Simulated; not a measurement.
# SrF6Cr, r2SCAN with spin-orbit coupling: a self-consistent calculation at fixed positions

Program: an electronic-structure code (development build), plane waves with its own PAW datasets. The cell is strained, with displaced atoms. It was generated, and needn't be a real material.

## Input

Lengths are in Å, energies in eV and positions fractional. Keys for the starting density, mixing and convergence are left out.

```yaml
crystal:
  lattice:
    - [3.610178, 2.060719, 2.305713]
    - [-3.578967, 2.045718, 2.270674]
    - [0.002615, -4.124911, 2.304766]
  atoms:
    - { symbol: Sr, position: [0.495826, 0.503837, 0.487071] }
    - { symbol: F, position: [0.285644, 0.897545, 0.251132] }
    - { symbol: F, position: [0.265312, 0.289089, 0.85726] }
    - { symbol: F, position: [0.874963, 0.257306, 0.286851] }
    - { symbol: F, position: [0.742004, 0.087293, 0.725756] }
    - { symbol: F, position: [0.10375, 0.729241, 0.707609] }
    - { symbol: F, position: [0.743275, 0.742904, 0.113784] }
    - { symbol: Cr, position: [0.96554, 0.010739, 0.017391], spin: 3, spin_axis: [0.00055, -0.87297, 0.48777] }
kpoints:
  mp_grid: { grid: [4, 4, 4], shift: [0.0, 0.5, 0.5] }
magnetization:
  noncollinear: true
  spin_orbit: true
scf:
  occupations: { method: fermi_dirac }
hamiltonian:
  pseudopotentials: { kind: paw_fr }
  xc: r2scan
basis:
  ecutwfc: 500
```

## Result

- Free energy: -11798.6441 eV per cell, -1474.8305 eV per atom (its zero depends on the PAW datasets)
- Energy extrapolated to zero smearing: -11798.6336 eV per cell
- Valence electrons: 66
- k-points at the start of the run: 64
- Spin: spinor wavefunctions
- Total spin moment of the cell: about (0.0, -1.8, 1.0) μB

Electrons near each atom are the smooth valence density's integral over a sphere (radii in Å: Sr 1.40, F 0.96, Cr 1.40). The spheres may overlap, only waves up to 11 Å⁻¹ are summed, and the values aren't ionic charges. The spin moments are the program's own, under a smooth weight round each atom that overlaps its neighbours', so an atom can show some of a neighbour's spin and they needn't add up to the total.

| Atom | Electrons | Spin moment (x, y, z), μB |
|---|---|---|
| Sr 1 | 7.94 | 0.00, 0.00, 0.00 |
| F 2 | 6.72 | 0.00, -0.06, 0.03 |
| F 3 | 6.71 | 0.00, -0.04, 0.02 |
| F 4 | 6.78 | 0.00, -0.20, 0.11 |
| F 5 | 6.76 | 0.00, -0.15, 0.08 |
| F 6 | 6.71 | 0.00, -0.04, 0.02 |
| F 7 | 6.82 | 0.00, -0.24, 0.13 |
| Cr 8 | 15.31 | 0.00, -1.56, 0.87 |

Long-wave Fourier components of the smooth valence density, as its integral over the cell times exp(-iG·r), in electrons:

| h k l | d, Å | Re | Im |
|---|---|---|---|
| 1 0 0 | 4.630 | 11.2 | 2.80 |
| 0 0 1 | 4.609 | 9.06 | -0.95 |
| 0 1 0 | 4.582 | 12.0 | 0.09 |
| 1 -1 0 | 3.594 | 10.5 | 4.72 |
| 1 0 -1 | 3.580 | 7.75 | 1.51 |
| 0 1 -1 | 3.567 | 10.3 | 2.13 |
| 1 0 1 | 3.023 | 15.4 | 2.56 |
| 0 1 1 | 3.004 | 15.3 | -1.48 |
| 1 1 0 | 2.999 | 14.2 | 3.30 |
| 1 -1 1 | 2.839 | 12.7 | 2.99 |
| 1 -1 -1 | 2.830 | 14.6 | 1.60 |
| 1 1 -1 | 2.812 | 14.5 | 3.47 |
| 2 0 0 | 2.315 | -6.57 | 5.60 |
| 0 0 2 | 2.305 | -6.91 | -2.77 |

This state isn't known to be the ground state.
